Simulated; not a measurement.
# F2Cd2Ag2Se4, a composed functional: a self-consistent calculation at fixed positions

Program: an electronic-structure code (development build), plane waves with its own PAW datasets. The cell is a known structure type with other elements put in, then strained and with its atoms displaced. It was generated, and needn't be a real material.

## Input

Lengths are in Å, energies in eV and positions fractional. Keys for the starting density, mixing and convergence are left out.

```yaml
crystal:
  lattice:
    - [0.028234, 3.715728, -0.057369]
    - [6.036087, -1.811866, -0.029436]
    - [0.225421, 0.140533, -8.636156]
  atoms:
    - { symbol: F, position: [0.295828, 0.567637, 0.312395] }
    - { symbol: F, position: [0.734448, 0.429319, 0.703421] }
    - { symbol: Cd, position: [0.057024, 0.01506, 0.490799] }
    - { symbol: Cd, position: [0.021522, 0.009102, 0.991385] }
    - { symbol: Ag, position: [0.35294, 0.732396, 0.922181] }
    - { symbol: Ag, position: [0.631911, 0.27042, 0.078178] }
    - { symbol: Se, position: [0.946826, 0.85832, 0.257893] }
    - { symbol: Se, position: [0.074749, 0.138059, 0.73801] }
    - { symbol: Se, position: [0.348852, 0.707827, 0.566865] }
    - { symbol: Se, position: [0.644299, 0.266122, 0.445615] }
kpoints:
  mp_grid: { grid: [5, 3, 2], shift: [0.5, 0.5, 0.0] }
magnetization:
  spin_polarized: false
scf:
  occupations: { method: methfessel_paxton, width: 0.0763 }
  lower_state_search: "off"
hamiltonian:
  pseudopotentials: { kind: paw }
  xc:
    exchange: { pbe: { weight: 1.0, kappa: 1.148, mu: 0.2124 } }
    correlation: pbe
basis:
  ecutwfc: 420
```

## Result

- Free energy: -55168.3152 eV per cell, -5516.8315 eV per atom (its zero depends on the PAW datasets)
- Energy extrapolated to zero smearing: -55168.3150 eV per cell
- Valence electrons: 156
- k-points at the start of the run: 16
- Spin: not polarised

Electrons near each atom are the smooth valence density's integral over a sphere (radii in Å: F 0.96, Cd 1.40, Ag 1.40, Se 1.40). The spheres may overlap, only waves up to 11 Å⁻¹ are summed, and the values aren't ionic charges.

| Atom | Electrons |
|---|---|
| F 1 | 6.57 |
| F 2 | 6.58 |
| Cd 3 | 19.50 |
| Cd 4 | 19.27 |
| Ag 5 | 17.94 |
| Ag 6 | 17.94 |
| Se 7 | 15.04 |
| Se 8 | 15.14 |
| Se 9 | 14.69 |
| Se 10 | 14.95 |

Long-wave Fourier components of the smooth valence density, as its integral over the cell times exp(-iG·r), in electrons:

| h k l | d, Å | Re | Im |
|---|---|---|---|
| 0 0 1 | 8.630 | -2.87 | 1.19 |
| 0 1 0 | 6.046 | 32.6 | -3.01 |
| 0 1 1 | 5.036 | 5.17 | 0.66 |
| 0 1 -1 | 4.872 | 3.08 | 2.31 |
| 0 0 2 | 4.315 | 32.3 | 2.41 |
| 0 1 2 | 3.573 | 5.63 | 0.24 |
| 1 0 0 | 3.565 | 16.0 | -9.60 |
| 1 -1 0 | 3.536 | 12.0 | -6.56 |
| 0 1 -2 | 3.455 | 29.4 | -7.22 |
| 1 0 1 | 3.343 | 12.6 | 3.44 |
| 1 -1 1 | 3.295 | -17.4 | -0.59 |
| 1 -1 -1 | 3.250 | 13.6 | 1.44 |
| 1 0 -1 | 3.248 | -16.6 | 2.45 |
| 0 2 0 | 3.023 | -15.0 | -6.89 |

This state isn't known to be the ground state.
